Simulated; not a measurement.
# BaTiO3, PBE: a self-consistent calculation at fixed positions

Program: an electronic-structure code (development build), plane waves with its own PAW datasets. The cell is a slab in vacuum. It was generated, and needn't be a real material.

## Input

Lengths are in Å, energies in eV and positions fractional. Keys for the starting density, mixing and convergence are left out.

```yaml
crystal:
  lattice:
    - [3.994484, 0.0, 0.0]
    - [0.149154, 4.072328, 0.0]
    - [0.0, 0.0, 19.26570667]
  atoms:
    - { symbol: Ba, position: [0.998914, 0.976607, 0.45330713] }
    - { symbol: Ti, position: [0.507125, 0.478398, 0.54585064] }
    - { symbol: O, position: [0.980365, 0.484013, 0.54797356] }
    - { symbol: O, position: [0.518566, 0.484482, 0.44902259] }
    - { symbol: O, position: [0.508422, 0.985703, 0.55097742] }
kpoints:
  mp_grid: { grid: [5, 5, 1], shift: [0.5, 0.0, 0.0] }
magnetization:
  spin_polarized: false
scf:
  occupations: { method: fermi_dirac }
hamiltonian:
  pseudopotentials: { kind: paw }
  xc: pbe
basis:
  ecutwfc: 420
```

## Result

- Free energy: -10157.9450 eV per cell, -2031.5890 eV per atom (its zero depends on the PAW datasets)
- Energy extrapolated to zero smearing: -10157.9450 eV per cell
- Valence electrons: 40
- k-points at the start of the run: 13
- Spin: not polarised

Electrons near each atom are the smooth valence density's integral over a sphere (radii in Å: Ba 1.40, Ti 1.40, O 0.95). The spheres may overlap, only waves up to 11 Å⁻¹ are summed, and the values aren't ionic charges.

| Atom | Electrons |
|---|---|
| Ba 1 | 7.41 |
| Ti 2 | 11.62 |
| O 3 | 5.67 |
| O 4 | 5.64 |
| O 5 | 5.64 |

Long-wave Fourier components of the smooth valence density, as its integral over the cell times exp(-iG·r), in electrons:

| h k l | d, Å | Re | Im |
|---|---|---|---|
| 0 0 1 | 19.266 | -37.7 | 2.41 |
| 0 0 2 | 9.633 | 31.2 | -4.64 |
| 0 0 3 | 6.422 | -21.9 | 6.51 |
| 0 0 4 | 4.816 | 11.4 | -7.82 |
| 0 1 0 | 4.072 | -8.48 | -0.96 |
| 1 0 0 | 3.992 | -8.53 | 1.98 |
| 0 1 1 | 3.984 | 8.50 | -1.09 |
| 0 1 -1 | 3.984 | 7.74 | 2.94 |
| 1 0 1 | 3.909 | 7.91 | -4.09 |
| 1 0 -1 | 3.909 | 8.29 | 0.36 |
| 0 0 5 | 3.853 | -1.61 | 8.41 |
| 0 1 2 | 3.751 | -7.77 | 2.92 |
| 0 1 -2 | 3.751 | -6.35 | -4.54 |
| 1 0 2 | 3.688 | -6.51 | 5.63 |

This state isn't known to be the ground state.
